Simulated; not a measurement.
# Cs2Au4S4, r2SCAN: a self-consistent calculation at fixed positions

Program: an electronic-structure code (development build), plane waves with its own PAW datasets. The cell is a known structure type with other elements put in, at an estimated volume. It was generated, and needn't be a real material.

## Input

Lengths are in Å, energies in eV and positions fractional. Keys for the starting density, mixing and convergence are left out.

```yaml
crystal:
  lattice:
    - [0.0, 6.667815, 0.0]
    - [6.667815, 0.0, 0.0]
    - [3.333907, 3.333907, -6.671863]
  atoms:
    - { symbol: Cs, position: [0.375, 0.625, 0.75] }
    - { symbol: Cs, position: [0.625, 0.375, 0.25] }
    - { symbol: Au, position: [0.0, 0.5, 0.5] }
    - { symbol: Au, position: [0.5, 0.0, 0.0] }
    - { symbol: Au, position: [0.0, 0.0, 0.5] }
    - { symbol: Au, position: [0.0, 0.0, 0.0] }
    - { symbol: S, position: [0.1303, 0.3803, 0.2394] }
    - { symbol: S, position: [0.3803, 0.1303, 0.7394] }
    - { symbol: S, position: [0.8697, 0.6197, 0.7606] }
    - { symbol: S, position: [0.6197, 0.8697, 0.2606] }
kpoints:
  mp_grid: { grid: [3, 3, 3], shift: [0.0, 0.0, 0.0] }
magnetization:
  spin_polarized: false
scf:
  occupations: { method: fermi_dirac }
  lower_state_search: "off"
hamiltonian:
  pseudopotentials: { kind: paw }
  xc: r2scan
basis:
  ecutwfc: 500
```

## Result

- Free energy: -67652.7426 eV per cell, -6765.2743 eV per atom (its zero depends on the PAW datasets)
- Energy extrapolated to zero smearing: -67652.6257 eV per cell
- Valence electrons: 118
- k-points at the start of the run: 6
- Spin: not polarised

Electrons near each atom are the smooth valence density's integral over a sphere (radii in Å: Cs 1.40, Au 1.40, S 1.32). The spheres may overlap, only waves up to 11 Å⁻¹ are summed, and the values aren't ionic charges.

| Atom | Electrons |
|---|---|
| Cs 1 | 6.71 |
| Cs 2 | 6.71 |
| Au 3 | 17.77 |
| Au 4 | 17.77 |
| Au 5 | 17.77 |
| Au 6 | 17.77 |
| S 7 | 5.28 |
| S 8 | 5.28 |
| S 9 | 5.28 |
| S 10 | 5.28 |

Long-wave Fourier components of the smooth valence density, as its integral over the cell times exp(-iG·r), in electrons:

| h k l | d, Å | Re | Im |
|---|---|---|---|
| 0 1 0 | 5.965 | 23.6 | 0.00 |
| 0 1 1 | 5.965 | 23.6 | 0.00 |
| 1 0 0 | 5.965 | 23.6 | 0.00 |
| 1 0 1 | 5.965 | -23.6 | 0.00 |
| 1 1 0 | 3.850 | -5.50 | 0.00 |
| 1 1 2 | 3.850 | 5.50 | 0.00 |
| 1 -1 1 | 3.850 | 5.50 | 0.00 |
| 1 -1 -1 | 3.850 | -5.50 | 0.00 |
| 0 1 -1 | 3.700 | 32.3 | 0.00 |
| 1 0 -1 | 3.700 | -32.3 | 0.00 |
| 0 1 2 | 3.700 | 32.3 | 0.00 |
| 1 0 2 | 3.700 | 32.3 | 0.00 |
| 0 0 2 | 3.336 | 31.5 | 0.00 |
| 0 2 1 | 3.334 | 19.4 | 0.00 |

This state isn't known to be the ground state.
